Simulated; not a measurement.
# Te6IBr, Hartree-Fock: a self-consistent calculation at fixed positions

Program: an electronic-structure code (development build), plane waves with its own PAW datasets. The cell is a known structure type with other elements put in, at an estimated volume. It was generated, and needn't be a real material.

## Input

Lengths are in Å, energies in eV and positions fractional. Keys for the starting density, mixing and convergence are left out.

```yaml
crystal:
  lattice:
    - [6.58758, 0.0, 0.0]
    - [-0.745845, 6.545221, 0.0]
    - [-0.745845, -0.835666, 6.491659]
  atoms:
    - { symbol: Te, position: [0.0778, 0.8089, 0.7042] }
    - { symbol: Te, position: [0.7042, 0.0778, 0.8089] }
    - { symbol: Te, position: [0.8089, 0.7042, 0.0778] }
    - { symbol: Te, position: [0.9222, 0.1911, 0.2958] }
    - { symbol: Te, position: [0.2958, 0.9222, 0.1911] }
    - { symbol: Te, position: [0.1911, 0.2958, 0.9222] }
    - { symbol: I, position: [0.5, 0.5, 0.5] }
    - { symbol: Br, position: [0.0, 0.0, 0.0] }
kpoints:
  mp_grid: { grid: [2, 2, 2], shift: [0, 0, 0] }
magnetization:
  spin_polarized: false
scf:
  occupations: { method: methfessel_paxton, width: 0.0842 }
hamiltonian:
  pseudopotentials: { kind: paw }
  xc: hf
basis:
  ecutwfc: 420
```

## Result

The hybrid ran on the mesh above. Its free energy and density were then corrected to a 3×3×3 mesh, by adding the change that a PBE run showed between the two meshes.

- Free energy: -51679.7443 eV per cell, -6459.9680 eV per atom (its zero depends on the PAW datasets)
- Valence electrons: 120
- k-points at the start of the run: 4
- Spin: not polarised

Electrons near each atom are the smooth valence density's integral over a sphere (radii in Å: Te 1.40, I 1.40, Br 1.40). The spheres may overlap, only waves up to 11 Å⁻¹ are summed, and the values aren't ionic charges.

| Atom | Electrons |
|---|---|
| Te 1 | 14.04 |
| Te 2 | 14.04 |
| Te 3 | 14.04 |
| Te 4 | 14.04 |
| Te 5 | 14.04 |
| Te 6 | 14.04 |
| I 7 | 15.05 |
| Br 8 | 7.63 |

Long-wave Fourier components of the smooth valence density, as its integral over the cell times exp(-iG·r), in electrons:

| h k l | d, Å | Re | Im |
|---|---|---|---|
| 0 0 1 | 6.492 | 17.2 | 0.00 |
| 0 1 0 | 6.492 | 17.2 | 0.00 |
| 1 0 0 | 6.492 | 17.2 | 0.00 |
| 0 1 -1 | 4.915 | 18.0 | 0.00 |
| 1 0 -1 | 4.915 | 18.0 | 0.00 |
| 1 -1 0 | 4.915 | 18.0 | 0.00 |
| 0 1 1 | 4.323 | 16.3 | 0.00 |
| 1 0 1 | 4.323 | 16.3 | 0.00 |
| 1 1 0 | 4.323 | 16.3 | 0.00 |
| 1 -1 -1 | 3.918 | 2.16 | 0.00 |
| 1 1 -1 | 3.918 | 2.16 | 0.00 |
| 1 -1 1 | 3.918 | 2.16 | 0.00 |
| 1 1 1 | 3.345 | -58.5 | 0.00 |
| 0 0 2 | 3.246 | -6.36 | 0.00 |

This state isn't known to be the ground state.
